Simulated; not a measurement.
# Si2B4, a composed functional: a self-consistent calculation at fixed positions

Program: an electronic-structure code (development build), plane waves with its own PAW datasets. The cell is a slab in vacuum. It was generated, and needn't be a real material.

## Input

Lengths are in Å, energies in eV and positions fractional. Keys for the starting density, mixing and convergence are left out.

```yaml
crystal:
  lattice:
    - [3.841549, 0.0, 0.0]
    - [-0.007559, 3.904905, 0.0]
    - [0.0, 0.0, 21.19024711]
  atoms:
    - { symbol: Si, position: [0.84442, 0.12237, 0.40112793] }
    - { symbol: Si, position: [0.352057, 0.654976, 0.52858621] }
    - { symbol: B, position: [0.871634, 0.650711, 0.45749315] }
    - { symbol: B, position: [0.394753, 0.133292, 0.59887207] }
    - { symbol: B, position: [0.36555, 0.10474, 0.459051] }
    - { symbol: B, position: [0.857216, 0.639132, 0.58435156] }
kpoints:
  mp_grid: { grid: [5, 5, 1], shift: [0.5, 0.5, 0.0] }
magnetization:
  spin_polarized: false
scf:
  occupations: { method: fermi_dirac }
  lower_state_search: "off"
hamiltonian:
  pseudopotentials: { kind: paw }
  xc: { exchange: { slater: 0.24, pbe: 0.76 }, correlation: pbesol }
efield:
  axis: 3
  dipole_correction: true
basis:
  ecutwfc: 420
```

## Result

- Free energy: -1860.5976 eV per cell, -310.0996 eV per atom (its zero depends on the PAW datasets)
- Energy extrapolated to zero smearing: -1860.5341 eV per cell
- Valence electrons: 20
- k-points at the start of the run: 13
- Spin: not polarised

Electrons near each atom are the smooth valence density's integral over a sphere (radii in Å: Si 1.40, B 1.15). The spheres may overlap, only waves up to 11 Å⁻¹ are summed, and the values aren't ionic charges.

| Atom | Electrons |
|---|---|
| Si 1 | 3.13 |
| Si 2 | 3.31 |
| B 3 | 2.34 |
| B 4 | 2.03 |
| B 5 | 2.37 |
| B 6 | 2.18 |

Long-wave Fourier components of the smooth valence density, as its integral over the cell times exp(-iG·r), in electrons:

| h k l | d, Å | Re | Im |
|---|---|---|---|
| 0 0 1 | 21.190 | -17.6 | 0.11 |
| 0 0 2 | 10.595 | 11.6 | -0.13 |
| 0 0 3 | 7.063 | -4.60 | -0.07 |
| 0 0 4 | 5.298 | -0.75 | 0.56 |
| 0 0 5 | 4.238 | 3.30 | -1.27 |
| 0 1 0 | 3.905 | 0.72 | 0.63 |
| 1 0 0 | 3.841 | -0.25 | 0.34 |
| 0 1 1 | 3.840 | -1.22 | -1.76 |
| 0 1 -1 | 3.840 | 0.39 | 0.04 |
| 1 0 1 | 3.780 | 1.32 | -1.08 |
| 1 0 -1 | 3.780 | -0.68 | 0.90 |
| 0 1 2 | 3.664 | 1.03 | 2.87 |
| 0 1 -2 | 3.664 | -1.61 | -0.10 |
| 1 0 2 | 3.611 | -1.98 | 1.02 |

This state isn't known to be the ground state.
